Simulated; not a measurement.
# CuBr, HSE06: a self-consistent calculation at fixed positions

Program: an electronic-structure code (development build), plane waves with its own PAW datasets. The cell matches entry 9008841 of the Crystallography Open Database, at 1.049 times its volume per atom.

## Input

Lengths are in Å, energies in eV and positions fractional. Keys for the starting density, mixing and convergence are left out.

```yaml
crystal:
  lattice:
    - [0.0, 2.890954, 2.890954]
    - [2.890954, 0.0, 2.890954]
    - [2.890954, 2.890954, 0.0]
  atoms:
    - { symbol: Cu, position: [0.0, 0.0, 0.0], spin: 1.0 }
    - { symbol: Br, position: [0.25, 0.25, 0.25] }
kpoints:
  mp_grid: { grid: [3, 3, 3], shift: [0, 0, 0] }
magnetization:
  spin_polarized: true
scf:
  occupations: { method: fermi_dirac }
hamiltonian:
  pseudopotentials: { kind: paw }
  xc: hse06
basis:
  ecutwfc: 420
```

## Result

The hybrid ran on the mesh above. Its free energy and density were then corrected to a 5×5×5 mesh, by adding the change that a PBE run showed between the two meshes.

- Free energy: -9410.1731 eV per cell, -4705.0865 eV per atom (its zero depends on the PAW datasets)
- Valence electrons: 26
- k-points at the start of the run: 4
- Spin: collinear, with every site's spin moment under 0.01 μB

Electrons near each atom are the smooth valence density's integral over a sphere (radii in Å: Cu 1.40, Br 1.40). The spheres may overlap, only waves up to 11 Å⁻¹ are summed, and the values aren't ionic charges.

| Atom | Electrons |
|---|---|
| Cu 1 | 18.35 |
| Br 2 | 6.16 |

Long-wave Fourier components of the smooth valence density, as its integral over the cell times exp(-iG·r), in electrons:

| h k l | d, Å | Re | Im |
|---|---|---|---|
| 0 0 1 | 3.338 | 15.3 | -3.40 |
| 0 1 0 | 3.338 | 15.3 | -3.40 |
| 1 0 0 | 3.338 | 15.3 | -3.40 |
| 1 1 1 | 3.338 | 15.3 | 3.40 |
| 0 1 1 | 2.891 | 11.8 | 0.00 |
| 1 0 1 | 2.891 | 11.8 | 0.00 |
| 1 1 0 | 2.891 | 11.8 | 0.00 |
| 0 1 -1 | 2.044 | 12.6 | 0.00 |
| 1 0 -1 | 2.044 | 12.6 | 0.00 |
| 1 1 2 | 2.044 | 12.6 | 0.00 |
| 1 2 1 | 2.044 | 12.6 | 0.00 |
| 1 -1 0 | 2.044 | 12.6 | 0.00 |
| 2 1 1 | 2.044 | 12.6 | 0.00 |
| 0 1 2 | 1.743 | 10.3 | 0.21 |

This state isn't known to be the ground state.
